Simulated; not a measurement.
# Pt4In4Cl4, r2SCAN: a self-consistent calculation at fixed positions

Program: an electronic-structure code (development build), plane waves with its own PAW datasets. The cell is a known structure type with other elements put in, then strained and with its atoms displaced. It was generated, and needn't be a real material.

## Input

Lengths are in Å, energies in eV and positions fractional. Keys for the starting density, mixing and convergence are left out.

```yaml
crystal:
  lattice:
    - [7.157852, 0.127783, -0.060153]
    - [0.07674, 4.410074, -0.067598]
    - [-0.069044, -0.129196, 8.043716]
  atoms:
    - { symbol: Pt, position: [0.266509, 0.216857, 0.369387] }
    - { symbol: Pt, position: [0.225774, 0.735762, 0.876755] }
    - { symbol: Pt, position: [0.772956, 0.240311, 0.119096] }
    - { symbol: Pt, position: [0.708298, 0.751563, 0.623505] }
    - { symbol: In, position: [0.160442, 0.222347, 0.06654] }
    - { symbol: In, position: [0.341045, 0.760856, 0.566134] }
    - { symbol: In, position: [0.661691, 0.250295, 0.44254] }
    - { symbol: In, position: [0.833583, 0.742657, 0.933004] }
    - { symbol: Cl, position: [0.026552, 0.234453, 0.674559] }
    - { symbol: Cl, position: [0.440253, 0.743304, 0.176307] }
    - { symbol: Cl, position: [0.522616, 0.240392, 0.816643] }
    - { symbol: Cl, position: [0.965469, 0.751919, 0.303112] }
kpoints:
  mp_grid: { grid: [3, 4, 3], shift: [0.5, 0.5, 0.5] }
magnetization:
  spin_polarized: false
scf:
  occupations: { method: methfessel_paxton, width: 0.02 }
  lower_state_search: "off"
hamiltonian:
  pseudopotentials: { kind: paw }
  xc: r2scan
basis:
  ecutwfc: 500
```

## Result

- Free energy: -76930.1187 eV per cell, -6410.8432 eV per atom (its zero depends on the PAW datasets)
- Energy extrapolated to zero smearing: -76930.1186 eV per cell
- Valence electrons: 152
- k-points at the start of the run: 18
- Spin: not polarised

Electrons near each atom are the smooth valence density's integral over a sphere (radii in Å: Pt 1.40, In 1.40, Cl 1.28). The spheres may overlap, only waves up to 11 Å⁻¹ are summed, and the values aren't ionic charges.

| Atom | Electrons |
|---|---|
| Pt 1 | 16.93 |
| Pt 2 | 16.91 |
| Pt 3 | 16.90 |
| Pt 4 | 17.00 |
| In 5 | 11.47 |
| In 6 | 11.46 |
| In 7 | 11.42 |
| In 8 | 11.44 |
| Cl 9 | 6.14 |
| Cl 10 | 6.15 |
| Cl 11 | 6.15 |
| Cl 12 | 6.14 |

Long-wave Fourier components of the smooth valence density, as its integral over the cell times exp(-iG·r), in electrons:

| h k l | d, Å | Re | Im |
|---|---|---|---|
| 0 0 1 | 8.040 | 1.01 | 0.20 |
| 1 0 0 | 7.154 | -1.20 | -1.19 |
| 1 0 -1 | 5.388 | 20.5 | 2.06 |
| 1 0 1 | 5.302 | 16.8 | -3.13 |
| 0 1 0 | 4.406 | 5.18 | 0.44 |
| 0 0 2 | 4.020 | 13.7 | -1.87 |
| 0 1 -1 | 3.916 | 32.4 | 3.24 |
| 0 1 1 | 3.815 | -35.7 | -2.85 |
| 1 1 0 | 3.812 | 1.24 | -4.86 |
| 1 -1 0 | 3.695 | -0.58 | -0.73 |
| 2 0 0 | 3.577 | -46.9 | -1.95 |
| 1 0 -2 | 3.529 | -26.0 | 1.23 |
| 1 1 -1 | 3.492 | 11.7 | 4.16 |
| 1 0 2 | 3.481 | 24.0 | 4.18 |

This state isn't known to be the ground state.
